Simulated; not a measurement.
# TiO, r2SCAN: a self-consistent calculation at fixed positions

Program: an electronic-structure code (development build), plane waves with its own PAW datasets. The cell is a known structure type with other elements put in, at an estimated volume. It was generated, and needn't be a real material.

## Input

Lengths are in Å, energies in eV and positions fractional. Keys for the starting density, mixing and convergence are left out.

```yaml
crystal:
  lattice:
    - [0.0, 2.27002759, 2.27002759]
    - [2.27002759, 0.0, 2.27002759]
    - [2.27002759, 2.27002759, 0.0]
  atoms:
    - { symbol: Ti, position: [0.0, 0.0, 0.0], spin: 2.0 }
    - { symbol: O, position: [0.5, 0.5, 0.5] }
kpoints:
  mp_grid: { grid: [7, 7, 7], shift: [0.0, 0.0, 0.0] }
magnetization:
  spin_polarized: true
scf:
  occupations: { method: fermi_dirac, width: 0.0277 }
hamiltonian:
  pseudopotentials: { kind: paw }
  xc: r2scan
basis:
  ecutwfc: 500
```

## Result

- Free energy: -3074.9151 eV per cell, -1537.4575 eV per atom (its zero depends on the PAW datasets)
- Energy extrapolated to zero smearing: -3074.9147 eV per cell
- Valence electrons: 18
- k-points at the start of the run: 20
- Spin: collinear, with every site's spin moment under 0.01 μB

Electrons near each atom are the smooth valence density's integral over a sphere (radii in Å: Ti 1.40, O 0.95). The spheres may overlap, only waves up to 11 Å⁻¹ are summed, and the values aren't ionic charges.

| Atom | Electrons |
|---|---|
| Ti 1 | 10.86 |
| O 2 | 5.70 |

Long-wave Fourier components of the smooth valence density, as its integral over the cell times exp(-iG·r), in electrons:

| h k l | d, Å | Re | Im |
|---|---|---|---|
| 0 0 1 | 2.621 | 2.46 | 0.00 |
| 0 1 0 | 2.621 | 2.46 | 0.00 |
| 1 0 0 | 2.621 | 2.46 | 0.00 |
| 1 1 1 | 2.621 | 2.46 | 0.00 |
| 0 1 1 | 2.270 | 9.17 | 0.00 |
| 1 0 1 | 2.270 | 9.17 | 0.00 |
| 1 1 0 | 2.270 | 9.17 | 0.00 |
| 0 1 -1 | 1.605 | 5.52 | 0.00 |
| 1 0 -1 | 1.605 | 5.52 | 0.00 |
| 1 1 2 | 1.605 | 5.52 | 0.00 |
| 1 2 1 | 1.605 | 5.52 | 0.00 |
| 1 -1 0 | 1.605 | 5.52 | 0.00 |
| 2 1 1 | 1.605 | 5.52 | 0.00 |
| 0 1 2 | 1.369 | 1.01 | 0.00 |

This state isn't known to be the ground state.
